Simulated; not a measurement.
# NaBa2ReO6, a composed functional: a self-consistent calculation at fixed positions

Program: an electronic-structure code (development build), plane waves with its own PAW datasets. The cell matches entry 1530581 of the Crystallography Open Database, at 1.029 times its volume per atom.

## Input

Lengths are in Å, energies in eV and positions fractional. Keys for the starting density, mixing and convergence are left out.

```yaml
crystal:
  lattice:
    - [0.0, 4.178537, 4.178537]
    - [4.178537, 0.0, 4.178537]
    - [4.178537, 4.178537, 0.0]
  atoms:
    - { symbol: Na, position: [0.5, 0.5, 0.5] }
    - { symbol: Ba, position: [0.25, 0.25, 0.25] }
    - { symbol: Ba, position: [0.75, 0.75, 0.75] }
    - { symbol: Re, position: [0.0, 0.0, 0.0] }
    - { symbol: O, position: [0.776, 0.224, 0.224] }
    - { symbol: O, position: [0.224, 0.776, 0.224] }
    - { symbol: O, position: [0.224, 0.776, 0.776] }
    - { symbol: O, position: [0.776, 0.224, 0.776] }
    - { symbol: O, position: [0.224, 0.224, 0.776] }
    - { symbol: O, position: [0.776, 0.776, 0.224] }
kpoints:
  mp_grid: { grid: [2, 2, 2], shift: [0, 0, 0] }
magnetization:
  spin_polarized: false
scf:
  occupations: { method: fermi_dirac }
hamiltonian:
  pseudopotentials: { kind: paw }
  xc:
    exchange: pbe
    correlation: pbe
    exx: [{ coeff: 0.38, omega: 1.015 }, { coeff: 0.135 }]
basis:
  ecutwfc: 420
```

## Result

The hybrid ran on the mesh above. Its free energy and density were then corrected to a 4×4×4 mesh, by adding the change that a PBE run showed between the two meshes.

- Free energy: -27675.6614 eV per cell, -2767.5661 eV per atom (its zero depends on the PAW datasets)
- Valence electrons: 80
- k-points at the start of the run: 3
- Spin: not polarised

Electrons near each atom are the smooth valence density's integral over a sphere (radii in Å: Na 1.40, Ba 1.40, Re 1.40, O 0.95). The spheres may overlap, only waves up to 11 Å⁻¹ are summed, and the values aren't ionic charges.

| Atom | Electrons |
|---|---|
| Na 1 | 8.56 |
| Ba 2 | 7.32 |
| Ba 3 | 7.32 |
| Re 4 | 15.08 |
| O 5 | 5.76 |
| O 6 | 5.76 |
| O 7 | 5.76 |
| O 8 | 5.76 |
| O 9 | 5.76 |
| O 10 | 5.76 |

Long-wave Fourier components of the smooth valence density, as its integral over the cell times exp(-iG·r), in electrons:

| h k l | d, Å | Re | Im |
|---|---|---|---|
| 0 0 1 | 4.825 | 8.75 | 0.00 |
| 0 1 0 | 4.825 | 8.75 | 0.00 |
| 1 0 0 | 4.825 | 8.75 | 0.00 |
| 1 1 1 | 4.825 | 8.75 | 0.00 |
| 0 1 1 | 4.178 | 18.1 | 0.00 |
| 1 0 1 | 4.178 | 18.1 | 0.00 |
| 1 1 0 | 4.178 | 18.1 | 0.00 |
| 0 1 -1 | 2.955 | 13.0 | 0.00 |
| 1 0 -1 | 2.955 | 13.0 | 0.00 |
| 1 1 2 | 2.955 | 13.0 | 0.00 |
| 1 2 1 | 2.955 | 13.0 | 0.00 |
| 1 -1 0 | 2.955 | 13.0 | 0.00 |
| 2 1 1 | 2.955 | 13.0 | 0.00 |
| 1 2 2 | 2.520 | -0.95 | 0.00 |

This state isn't known to be the ground state.
